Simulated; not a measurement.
# Ba6N4Ge4, PBE: a self-consistent calculation at fixed positions

Program: an electronic-structure code (development build), plane waves with its own PAW datasets. The cell is strained, with displaced atoms. It was generated, and needn't be a real material.

## Input

Lengths are in Å, energies in eV and positions fractional. Keys for the starting density, mixing and convergence are left out.

```yaml
crystal:
  lattice:
    - [9.778298, 0.022986, 0.009129]
    - [0.009669, 3.942267, 0.010566]
    - [-4.107389, 0.014579, 9.101471]
  atoms:
    - { symbol: Ba, position: [0.028876, 0.25458, 0.176695] }
    - { symbol: Ba, position: [0.973665, 0.745103, 0.830826] }
    - { symbol: "N", position: [0.07496, 0.250679, 0.676809] }
    - { symbol: "N", position: [0.929788, 0.748017, 0.331406] }
    - { symbol: "N", position: [0.180047, 0.247336, 0.997473] }
    - { symbol: "N", position: [0.809967, 0.721795, 0.993654] }
    - { symbol: Ge, position: [0.26107, 0.269782, 0.84426] }
    - { symbol: Ge, position: [0.772078, 0.715559, 0.162366] }
    - { symbol: Ge, position: [0.4328, 0.26575, 0.443976] }
    - { symbol: Ge, position: [0.597195, 0.744856, 0.55351] }
    - { symbol: Ba, position: [0.619466, 0.232161, 0.866517] }
    - { symbol: Ba, position: [0.397034, 0.770826, 0.131661] }
    - { symbol: Ba, position: [0.812818, 0.255082, 0.437759] }
    - { symbol: Ba, position: [0.215016, 0.733222, 0.573451] }
kpoints:
  mp_grid: { grid: [2, 5, 2], shift: [0.5, 0.0, 0.5] }
magnetization:
  spin_polarized: false
scf:
  occupations: { method: fermi_dirac }
  lower_state_search: "off"
hamiltonian:
  pseudopotentials: { kind: paw }
  xc: pbe
basis:
  ecutwfc: 420
```

## Result

- Free energy: -54420.7851 eV per cell, -3887.1989 eV per atom (its zero depends on the PAW datasets)
- Energy extrapolated to zero smearing: -54420.7282 eV per cell
- Valence electrons: 136
- k-points at the start of the run: 10
- Spin: not polarised

Electrons near each atom are the smooth valence density's integral over a sphere (radii in Å: Ba 1.40, N 1.02, Ge 1.40). The spheres may overlap, only waves up to 11 Å⁻¹ are summed, and the values aren't ionic charges.

| Atom | Electrons |
|---|---|
| Ba 1 | 7.45 |
| Ba 2 | 7.44 |
| N 3 | 4.74 |
| N 4 | 4.89 |
| N 5 | 4.71 |
| N 6 | 4.82 |
| Ge 7 | 13.33 |
| Ge 8 | 13.80 |
| Ge 9 | 12.93 |
| Ge 10 | 12.94 |
| Ba 11 | 7.43 |
| Ba 12 | 7.41 |
| Ba 13 | 7.46 |
| Ba 14 | 7.44 |

Long-wave Fourier components of the smooth valence density, as its integral over the cell times exp(-iG·r), in electrons:

| h k l | d, Å | Re | Im |
|---|---|---|---|
| 0 0 1 | 9.105 | -1.62 | 0.34 |
| 1 0 0 | 8.916 | -0.52 | 2.18 |
| 1 0 -1 | 8.297 | -1.21 | -0.20 |
| 1 0 1 | 5.364 | 32.4 | -3.44 |
| 1 0 -2 | 4.963 | -27.5 | 2.83 |
| 2 0 -1 | 4.871 | -39.1 | 6.01 |
| 0 0 2 | 4.553 | 12.4 | 1.22 |
| 2 0 0 | 4.458 | -7.86 | 3.24 |
| 2 0 -2 | 4.148 | 11.2 | -4.39 |
| 0 1 0 | 3.942 | -5.74 | -0.23 |
| 0 1 1 | 3.625 | 11.9 | 0.50 |
| 1 1 0 | 3.614 | -29.8 | 0.75 |
| 0 1 -1 | 3.611 | -11.9 | -1.29 |
| 1 -1 0 | 3.597 | 28.7 | -3.00 |

This state isn't known to be the ground state.
